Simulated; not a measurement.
# Yb2S2P, a composed functional: a self-consistent calculation at fixed positions

Program: an electronic-structure code (development build), plane waves with its own PAW datasets. The cell is a crystal's, with a point defect. It was generated, and needn't be a real material.

## Input

Lengths are in Å, energies in eV and positions fractional. Keys for the starting density, mixing and convergence are left out.

```yaml
crystal:
  lattice:
    - [-3.094859, -0.010293, 3.18296]
    - [3.124887, -0.067037, 3.212988]
    - [-0.056744, 6.248817, -0.07733]
  atoms:
    - { symbol: Yb, position: [0.013015, 0.974878, 0.962074] }
    - { symbol: Yb, position: [0.520306, 0.529509, 0.494189] }
    - { symbol: S, position: [0.989984, 0.001967, 0.482859] }
    - { symbol: S, position: [0.46323, 0.491809, 0.005102] }
    - { symbol: P, position: [0.557084, 0.994056, 0.264136] }
kpoints:
  mp_grid: { grid: [4, 4, 3], shift: [0.5, 0.5, 0.0] }
magnetization:
  spin_polarized: false
scf:
  occupations: { method: fermi_dirac }
  lower_state_search: "off"
hamiltonian:
  pseudopotentials: { kind: paw }
  xc: { exchange: { rpbe: 0.59, slater: 0.41 }, correlation: pbesol }
basis:
  ecutwfc: 420
```

## Result

- Free energy: -29891.7005 eV per cell, -5978.3401 eV per atom (its zero depends on the PAW datasets)
- Energy extrapolated to zero smearing: -29891.5849 eV per cell
- Valence electrons: 65
- k-points at the start of the run: 24
- Spin: not polarised

Electrons near each atom are the smooth valence density's integral over a sphere (radii in Å: Yb 1.40, S 1.32, P 1.39). The spheres may overlap, only waves up to 11 Å⁻¹ are summed, and the values aren't ionic charges.

| Atom | Electrons |
|---|---|
| Yb 1 | 21.96 |
| Yb 2 | 22.06 |
| S 3 | 5.25 |
| S 4 | 5.19 |
| P 5 | 4.61 |

Long-wave Fourier components of the smooth valence density, as its integral over the cell times exp(-iG·r), in electrons:

| h k l | d, Å | Re | Im |
|---|---|---|---|
| 0 0 1 | 6.247 | -0.88 | -0.43 |
| 0 1 0 | 4.479 | 3.33 | 6.59 |
| 1 0 0 | 4.438 | -2.99 | 1.33 |
| 0 1 -1 | 3.693 | 28.6 | -2.82 |
| 1 0 -1 | 3.625 | 27.6 | -11.9 |
| 1 0 1 | 3.611 | 30.3 | 2.22 |
| 0 1 1 | 3.589 | 27.6 | 1.44 |
| 1 1 0 | 3.197 | 37.0 | -2.28 |
| 0 0 2 | 3.123 | 35.4 | 9.78 |
| 1 -1 0 | 3.109 | 36.8 | -1.48 |
| 1 1 -1 | 2.874 | 0.30 | 2.27 |
| 1 1 1 | 2.818 | 0.45 | 11.0 |
| 1 -1 1 | 2.804 | 0.83 | -0.19 |
| 1 -1 -1 | 2.764 | -2.26 | -8.31 |

This state isn't known to be the ground state.
